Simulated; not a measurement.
# Sc4Bi4Tl2Hg2, PBE: a self-consistent calculation at fixed positions

Program: an electronic-structure code (development build), plane waves with its own PAW datasets. The cell is a stack of two films. It was generated, and needn't be a real material.

## Input

Lengths are in Å, energies in eV and positions fractional. Keys for the starting density, mixing and convergence are left out.

```yaml
crystal:
  lattice:
    - [3.729421, -0.053296, 0.056788]
    - [0.053296, -3.884704, -0.027352]
    - [0.352581, 0.169817, 22.983034]
  atoms:
    - { symbol: Sc, position: [0.512366, 0.44287, 0.039171] }
    - { symbol: Sc, position: [0.548315, 0.445284, 0.205278] }
    - { symbol: Sc, position: [0.580588, 0.445211, 0.360622] }
    - { symbol: Sc, position: [0.574906, 0.477641, 0.526833] }
    - { symbol: Bi, position: [0.020458, 0.971076, 0.123365] }
    - { symbol: Bi, position: [0.015361, 0.950283, 0.279072] }
    - { symbol: Bi, position: [0.040574, 0.937248, 0.446064] }
    - { symbol: Bi, position: [0.036559, 0.972807, 0.60368] }
    - { symbol: Tl, position: [0.957601, 0.360816, 0.707842] }
    - { symbol: Tl, position: [0.932557, 0.324565, 0.869719] }
    - { symbol: Hg, position: [0.41655, 0.837523, 0.790898] }
    - { symbol: Hg, position: [0.458696, 0.84067, 0.949191] }
kpoints:
  mp_grid: { grid: [5, 5, 1], shift: [0.0, 0.5, 0.0] }
magnetization:
  spin_polarized: false
scf:
  occupations: { method: fermi_dirac }
  lower_state_search: "off"
hamiltonian:
  pseudopotentials: { kind: paw }
  xc: pbe
basis:
  ecutwfc: 420
```

## Result

- Free energy: -108647.1600 eV per cell, -9053.9300 eV per atom (its zero depends on the PAW datasets)
- Energy extrapolated to zero smearing: -108646.9685 eV per cell
- Valence electrons: 170
- k-points at the start of the run: 13
- Spin: not polarised

Electrons near each atom are the smooth valence density's integral over a sphere (radii in Å: Sc 1.40, Bi 1.40, Tl 1.40, Hg 1.40). The spheres may overlap, only waves up to 11 Å⁻¹ are summed, and the values aren't ionic charges.

| Atom | Electrons |
|---|---|
| Sc 1 | 9.39 |
| Sc 2 | 9.42 |
| Sc 3 | 9.37 |
| Sc 4 | 9.38 |
| Bi 5 | 12.91 |
| Bi 6 | 12.97 |
| Bi 7 | 12.91 |
| Bi 8 | 12.91 |
| Tl 9 | 11.27 |
| Tl 10 | 11.24 |
| Hg 11 | 18.54 |
| Hg 12 | 18.62 |

Long-wave Fourier components of the smooth valence density, as its integral over the cell times exp(-iG·r), in electrons:

| h k l | d, Å | Re | Im |
|---|---|---|---|
| 0 0 1 | 22.973 | 7.29 | 6.68 |
| 0 0 2 | 11.486 | -2.59 | 9.41 |
| 0 0 3 | 7.658 | -7.30 | 3.66 |
| 0 0 4 | 5.743 | 5.16 | -1.63 |
| 0 0 5 | 4.595 | 3.62 | 8.39 |
| 0 1 0 | 3.883 | 16.0 | 12.5 |
| 0 1 -1 | 3.838 | 4.83 | 5.47 |
| 0 0 6 | 3.829 | -10.9 | 18.5 |
| 0 1 1 | 3.819 | -4.21 | 8.02 |
| 1 0 0 | 3.727 | -0.11 | -2.44 |
| 1 0 1 | 3.697 | -16.3 | -9.15 |
| 0 1 -2 | 3.696 | 9.51 | 4.93 |
| 0 1 2 | 3.662 | -9.73 | 5.05 |
| 1 0 -1 | 3.661 | -29.6 | -0.29 |

This state isn't known to be the ground state.
